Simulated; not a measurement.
# Sr2Se2O6, PBE: a self-consistent calculation at fixed positions

Program: an electronic-structure code (development build), plane waves with its own PAW datasets. The cell is strained, with displaced atoms. It was generated, and needn't be a real material.

## Input

Lengths are in Å, energies in eV and positions fractional. Keys for the starting density, mixing and convergence are left out.

```yaml
crystal:
  lattice:
    - [6.640367, 0.014811, 0.006597]
    - [0.012342, 5.549295, 0.002259]
    - [-1.343615, -0.001252, 4.30436]
  atoms:
    - { symbol: Sr, position: [0.705776, 0.252826, 0.350641] }
    - { symbol: Sr, position: [0.303987, 0.746039, 0.654525] }
    - { symbol: Se, position: [0.158848, 0.246585, 0.048455] }
    - { symbol: Se, position: [0.842851, 0.744258, 0.935754] }
    - { symbol: O, position: [0.110777, 0.24176, 0.672553] }
    - { symbol: O, position: [0.889387, 0.756912, 0.327475] }
    - { symbol: O, position: [0.330782, 0.484746, 0.173009] }
    - { symbol: O, position: [0.673375, 0.983157, 0.832172] }
    - { symbol: O, position: [0.672567, 0.517332, 0.835048] }
    - { symbol: O, position: [0.329338, 0.014836, 0.171509] }
kpoints:
  mp_grid: { grid: [3, 3, 4], shift: [0.0, 0.0, 0.5] }
magnetization:
  spin_polarized: false
scf:
  occupations: { method: fermi_dirac }
  lower_state_search: "off"
hamiltonian:
  pseudopotentials: { kind: paw }
  xc: pbe
basis:
  ecutwfc: 420
```

## Result

- Free energy: -21435.0351 eV per cell, -2143.5035 eV per atom (its zero depends on the PAW datasets)
- Energy extrapolated to zero smearing: -21435.0351 eV per cell
- Valence electrons: 88
- k-points at the start of the run: 18
- Spin: not polarised

Electrons near each atom are the smooth valence density's integral over a sphere (radii in Å: Sr 1.40, Se 1.40, O 0.95). The spheres may overlap, only waves up to 11 Å⁻¹ are summed, and the values aren't ionic charges.

| Atom | Electrons |
|---|---|
| Sr 1 | 7.98 |
| Sr 2 | 7.98 |
| Se 3 | 17.09 |
| Se 4 | 16.97 |
| O 5 | 5.83 |
| O 6 | 5.74 |
| O 7 | 5.74 |
| O 8 | 5.76 |
| O 9 | 5.81 |
| O 10 | 5.77 |

Long-wave Fourier components of the smooth valence density, as the integral over the cell of the density times exp(-iG·r), in electrons:

| h k l | d, Å | Re | Im |
|---|---|---|---|
| 1 0 0 | 6.341 | 8.66 | 0.16 |
| 0 1 0 | 5.549 | 0.03 | 0.15 |
| 0 0 1 | 4.306 | 21.6 | 1.06 |
| 1 0 -1 | 4.186 | 14.2 | -0.88 |
| 1 1 0 | 4.185 | -17.0 | -0.88 |
| 1 -1 0 | 4.167 | 17.8 | -0.28 |
| 0 1 1 | 3.403 | -10.1 | -0.33 |
| 0 1 -1 | 3.401 | 9.52 | -0.01 |
| 1 1 -1 | 3.346 | -27.3 | 0.40 |
| 1 -1 -1 | 3.339 | 26.5 | -1.34 |
| 2 0 0 | 3.170 | -25.3 | 0.78 |
| 1 0 1 | 3.153 | -2.49 | 0.28 |
| 2 0 -1 | 3.016 | -18.8 | -0.32 |
| 0 2 0 | 2.775 | -20.4 | -1.31 |

This state isn't known to be the ground state.
